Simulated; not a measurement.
# Cu, r2SCAN: a self-consistent calculation at fixed positions

Program: an electronic-structure code (development build), plane waves with its own PAW datasets. The cell is a known structure type with other elements put in, then strained and with its atoms displaced. It was generated, and needn't be a real material.

## Input

Lengths are in Å, energies in eV and positions fractional. Keys for the starting density, mixing and convergence are left out.

```yaml
crystal:
  lattice:
    - [0.027056, 1.998411, 1.982374]
    - [1.940588, 0.018975, 1.990455]
    - [1.921081, 1.986985, 0.038481]
  atoms:
    - { symbol: Cu, position: [0.009291, 0.005328, 0.976696] }
kpoints:
  mp_grid: { grid: [8, 8, 8], shift: [0.5, 0.5, 0.5] }
magnetization:
  spin_polarized: false
scf:
  occupations: { method: fermi_dirac }
  lower_state_search: "off"
hamiltonian:
  pseudopotentials: { kind: paw }
  xc: r2scan
basis:
  ecutwfc: 500
```

## Result

- Free energy: -6630.9195 eV per cell, -6630.9195 eV per atom (its zero depends on the PAW datasets)
- Energy extrapolated to zero smearing: -6630.9138 eV per cell
- Valence electrons: 19
- k-points at the start of the run: 256
- Spin: not polarised

Electrons near each atom are the smooth valence density's integral over a sphere (radii in Å: Cu 1.40). The spheres may overlap, only waves up to 11 Å⁻¹ are summed, and the values aren't ionic charges.

| Atom | Electrons |
|---|---|
| Cu 1 | 18.30 |

Long-wave Fourier components of the smooth valence density, as its integral over the cell times exp(-iG·r), in electrons:

| h k l | d, Å | Re | Im |
|---|---|---|---|
| 1 1 1 | 2.290 | 12.5 | 0.69 |
| 0 1 0 | 2.262 | 12.4 | -0.42 |
| 1 0 0 | 2.248 | 12.4 | -0.72 |
| 0 0 1 | 2.231 | 12.2 | 1.80 |
| 1 0 1 | 1.983 | 11.3 | 1.00 |
| 1 1 0 | 1.967 | 11.2 | -1.03 |
| 0 1 1 | 1.917 | 11.0 | 1.24 |
| 2 1 1 | 1.407 | 8.00 | -0.03 |
| 1 2 1 | 1.389 | 7.87 | 0.17 |
| 0 1 -1 | 1.386 | 7.71 | -1.40 |
| 1 1 2 | 1.381 | 7.64 | 1.56 |
| 1 -1 0 | 1.376 | 7.76 | -0.19 |
| 1 0 -1 | 1.357 | 7.45 | -1.55 |
| 2 1 2 | 1.200 | 6.22 | 0.89 |

This state isn't known to be the ground state.
